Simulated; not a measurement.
# O10RbNb3Sr2, PBEsol: a self-consistent calculation at fixed positions

Program: an electronic-structure code (development build), plane waves with its own PAW datasets. The cell is strained, with displaced atoms. It was generated, and needn't be a real material.

## Input

Lengths are in Å, energies in eV and positions fractional. Keys for the starting density, mixing and convergence are left out.

```yaml
crystal:
  lattice:
    - [3.86755081, -0.01828791, 0.00313043]
    - [-0.01828791, 3.84930501, 0.01738165]
    - [0.01227525, 0.06815819, 14.93407979]
  atoms:
    - { symbol: O, position: [0.99164006, 0.50044156, 0.26520104] }
    - { symbol: O, position: [0.4884374, 0.00399977, 0.26194261] }
    - { symbol: O, position: [0.98448214, 0.49266984, 0.73588415] }
    - { symbol: O, position: [0.4819926, 0.97475883, 0.7386289] }
    - { symbol: O, position: [0.00486509, 0.99113981, 0.39751577] }
    - { symbol: O, position: [0.02612884, 0.00185425, 0.60046081] }
    - { symbol: Rb, position: [0.48880121, 0.51634831, 0.50133562] }
    - { symbol: O, position: [0.99904997, 0.50323244, 0.9958022] }
    - { symbol: O, position: [0.51073442, 0.00327814, 0.00238957] }
    - { symbol: Nb, position: [0.98831381, 0.00029962, 0.00527573] }
    - { symbol: Nb, position: [0.00836363, 0.01377012, 0.2921547] }
    - { symbol: Nb, position: [0.99773022, 0.99622717, 0.71174056] }
    - { symbol: Sr, position: [0.51446964, 0.49347112, 0.14209945] }
    - { symbol: Sr, position: [0.49442228, 0.52278661, 0.85661047] }
    - { symbol: O, position: [0.01235926, 0.0107803, 0.13048501] }
    - { symbol: O, position: [0.98790937, 0.97848592, 0.87277932] }
kpoints:
  mp_grid: { grid: [5, 5, 2], shift: [0.0, 0.5, 0.0] }
magnetization:
  spin_polarized: false
scf:
  occupations: { method: fermi_dirac }
  lower_state_search: "off"
hamiltonian:
  pseudopotentials: { kind: paw }
  xc: pbesol
basis:
  ecutwfc: 420
```

## Result

- Free energy: -29314.6440 eV per cell, -1832.1653 eV per atom (its zero depends on the PAW datasets)
- Energy extrapolated to zero smearing: -29314.6439 eV per cell
- Valence electrons: 128
- k-points at the start of the run: 26
- Spin: not polarised

Electrons near each atom are the smooth valence density's integral over a sphere (radii in Å: O 0.95, Rb 1.40, Nb 1.40, Sr 1.40). The spheres may overlap, only waves up to 11 Å⁻¹ are summed, and the values aren't ionic charges.

| Atom | Electrons |
|---|---|
| O 1 | 5.79 |
| O 2 | 5.78 |
| O 3 | 5.80 |
| O 4 | 5.79 |
| O 5 | 6.00 |
| O 6 | 5.85 |
| Rb 7 | 7.44 |
| O 8 | 5.83 |
| O 9 | 5.84 |
| Nb 10 | 12.71 |
| Nb 11 | 13.23 |
| Nb 12 | 12.82 |
| Sr 13 | 8.08 |
| Sr 14 | 8.10 |
| O 15 | 5.76 |
| O 16 | 5.71 |

Long-wave Fourier components of the smooth valence density, as its integral over the cell times exp(-iG·r), in electrons:

| h k l | d, Å | Re | Im |
|---|---|---|---|
| 0 0 1 | 14.934 | 18.2 | -0.27 |
| 0 0 2 | 7.467 | -13.2 | -0.10 |
| 0 0 3 | 4.978 | 15.4 | -0.87 |
| 1 0 0 | 3.867 | 28.1 | -0.58 |
| 0 1 0 | 3.849 | 28.1 | 1.66 |
| 1 0 1 | 3.745 | 0.65 | 2.22 |
| 1 0 -1 | 3.742 | 0.87 | 2.69 |
| 0 1 1 | 3.736 | -1.84 | -0.66 |
| 0 0 4 | 3.733 | 22.1 | -1.68 |
| 0 1 -1 | 3.719 | 4.04 | 0.62 |
| 1 0 2 | 3.437 | -6.14 | 1.16 |
| 0 1 2 | 3.434 | -7.50 | -0.06 |
| 1 0 -2 | 3.432 | -5.29 | 0.25 |
| 0 1 -2 | 3.409 | -3.88 | 0.86 |

This state isn't known to be the ground state.
